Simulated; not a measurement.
# BiBa2Sb2, a composed functional: a self-consistent calculation at fixed positions

Program: an electronic-structure code (development build), plane waves with its own PAW datasets. The cell is strained, with displaced atoms. It was generated, and needn't be a real material.

## Input

Lengths are in Å, energies in eV and positions fractional. Keys for the starting density, mixing and convergence are left out.

```yaml
crystal:
  lattice:
    - [-2.482528, 3.694866, 4.896369]
    - [4.929993, 0.093935, -0.089955]
    - [2.632896, 4.029523, -5.083301]
  atoms:
    - { symbol: Bi, position: [0.998561, 0.999904, 0.996922] }
    - { symbol: Ba, position: [0.758452, 0.222353, 0.30276] }
    - { symbol: Ba, position: [0.287176, 0.783622, 0.728281] }
    - { symbol: Sb, position: [0.706132, 0.471161, 0.710572] }
    - { symbol: Sb, position: [0.320896, 0.510014, 0.279007] }
kpoints:
  mp_grid: { grid: [3, 4, 3], shift: [0.0, 0.5, 0.5] }
magnetization:
  spin_polarized: false
scf:
  occupations: { method: fermi_dirac, width: 0.0301 }
  lower_state_search: "off"
hamiltonian:
  pseudopotentials: { kind: paw }
  xc: { exchange: r2scan, correlation: pbe }
basis:
  ecutwfc: 500
```

## Result

- Free energy: -37339.2115 eV per cell, -7467.8423 eV per atom (its zero depends on the PAW datasets)
- Energy extrapolated to zero smearing: -37339.2056 eV per cell
- Valence electrons: 65
- k-points at the start of the run: 18
- Spin: not polarised

Electrons near each atom are the smooth valence density's integral over a sphere (radii in Å: Bi 1.40, Ba 1.40, Sb 1.40). The spheres may overlap, only waves up to 11 Å⁻¹ are summed, and the values aren't ionic charges.

| Atom | Electrons |
|---|---|
| Bi 1 | 12.79 |
| Ba 2 | 7.35 |
| Ba 3 | 7.36 |
| Sb 4 | 13.10 |
| Sb 5 | 13.09 |

Long-wave Fourier components of the smooth valence density, as its integral over the cell times exp(-iG·r), in electrons:

| h k l | d, Å | Re | Im |
|---|---|---|---|
| 0 0 1 | 6.224 | 3.72 | 0.38 |
| 1 0 0 | 5.944 | 2.11 | 1.06 |
| 1 0 -1 | 4.938 | 23.2 | -2.38 |
| 1 -1 -1 | 4.471 | -10.3 | 3.93 |
| 0 1 0 | 4.346 | -9.69 | -1.37 |
| 0 1 1 | 4.223 | 7.26 | 2.18 |
| 1 -1 0 | 4.083 | 5.26 | 0.61 |
| 1 0 1 | 3.857 | 1.43 | -1.12 |
| 1 -1 -2 | 3.303 | 19.7 | -0.50 |
| 2 -1 -1 | 3.153 | 22.1 | -3.06 |
| 0 1 -1 | 3.140 | 16.6 | 0.44 |
| 1 1 0 | 3.123 | 23.5 | -1.25 |
| 0 0 2 | 3.112 | -14.9 | 0.48 |
| 1 0 -2 | 3.081 | 10.4 | 0.14 |

This state isn't known to be the ground state.
